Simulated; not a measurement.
# K4Te2Br12Cl, a composed functional: a self-consistent calculation at fixed positions

Program: an electronic-structure code (development build), plane waves with its own PAW datasets. The cell is a crystal's, with a point defect. It was generated, and needn't be a real material.

## Input

Lengths are in Å, energies in eV and positions fractional. Keys for the starting density, mixing and convergence are left out.

```yaml
crystal:
  lattice:
    - [-5.428803, 10.836735, 5.402058]
    - [5.58047, 0.032145, 5.489435]
    - [5.633132, 5.530791, -0.020517]
  atoms:
    - { symbol: K, position: [0.130824, 0.380941, 0.248207] }
    - { symbol: K, position: [0.627004, 0.872418, 0.249021] }
    - { symbol: K, position: [0.373092, 0.125351, 0.75483] }
    - { symbol: K, position: [0.878236, 0.636001, 0.744598] }
    - { symbol: Te, position: [0.010099, 0.007056, 0.986996] }
    - { symbol: Te, position: [0.497449, 0.503982, 0.005035] }
    - { symbol: Br, position: [0.372149, 0.629395, 0.240785] }
    - { symbol: Br, position: [0.876182, 0.135782, 0.24126] }
    - { symbol: Br, position: [0.128741, 0.889807, 0.233243] }
    - { symbol: Br, position: [0.625817, 0.375153, 0.258477] }
    - { symbol: Br, position: [0.122097, 0.878427, 0.75057] }
    - { symbol: Br, position: [0.623352, 0.377657, 0.751906] }
    - { symbol: Br, position: [0.373583, 0.623522, 0.752603] }
    - { symbol: Br, position: [0.876779, 0.111388, 0.753303] }
    - { symbol: Br, position: [0.120632, 0.369778, 0.757627] }
    - { symbol: Br, position: [0.626325, 0.86803, 0.758603] }
    - { symbol: Br, position: [0.381266, 0.136617, 0.237697] }
    - { symbol: Br, position: [0.873936, 0.627994, 0.246262] }
    - { symbol: Cl, position: [0.737511, 0.191015, 0.443991] }
kpoints:
  mp_grid: { grid: [2, 3, 3], shift: [0.0, 0.0, 0.5] }
magnetization:
  spin_polarized: false
scf:
  occupations: { method: fermi_dirac }
  lower_state_search: "off"
hamiltonian:
  pseudopotentials: { kind: paw }
  xc: { exchange: b88, correlation: none }
basis:
  ecutwfc: 420
```

## Result

- Free energy: -53993.6973 eV per cell, -2841.7735 eV per atom (its zero depends on the PAW datasets)
- Energy extrapolated to zero smearing: -53993.6102 eV per cell
- Valence electrons: 159
- k-points at the start of the run: 10
- Spin: not polarised

Electrons near each atom are the smooth valence density's integral over a sphere (radii in Å: K 1.40, Te 1.40, Br 1.40, Cl 1.28). The spheres may overlap, only waves up to 11 Å⁻¹ are summed, and the values aren't ionic charges.

| Atom | Electrons |
|---|---|
| K 1 | 7.76 |
| K 2 | 7.76 |
| K 3 | 7.76 |
| K 4 | 7.76 |
| Te 5 | 13.90 |
| Te 6 | 13.89 |
| Br 7 | 6.03 |
| Br 8 | 6.11 |
| Br 9 | 6.05 |
| Br 10 | 6.10 |
| Br 11 | 6.05 |
| Br 12 | 6.02 |
| Br 13 | 6.03 |
| Br 14 | 6.04 |
| Br 15 | 6.06 |
| Br 16 | 6.09 |
| Br 17 | 6.06 |
| Br 18 | 6.03 |
| Cl 19 | 6.33 |

Long-wave Fourier components of the smooth valence density, as its integral over the cell times exp(-iG·r), in electrons:

| h k l | d, Å | Re | Im |
|---|---|---|---|
| 1 0 0 | 12.544 | -0.41 | 5.25 |
| 0 1 1 | 6.738 | -3.88 | 6.81 |
| 1 0 1 | 6.665 | 2.47 | -5.48 |
| 0 1 0 | 6.630 | 2.42 | -5.57 |
| 0 0 1 | 6.420 | 24.3 | -1.25 |
| 1 1 1 | 6.388 | 22.7 | -4.87 |
| 1 -1 0 | 6.340 | 23.7 | 1.91 |
| 2 0 0 | 6.272 | 21.2 | -2.06 |
| 1 -1 -1 | 5.568 | 23.9 | -4.46 |
| 1 1 0 | 5.478 | 24.2 | 1.44 |
| 2 0 1 | 5.465 | 24.0 | 3.82 |
| 1 0 -1 | 5.082 | -1.50 | -9.30 |
| 2 1 1 | 5.019 | 3.55 | -6.09 |
| 2 -1 0 | 5.018 | -0.53 | -6.38 |

This state isn't known to be the ground state.
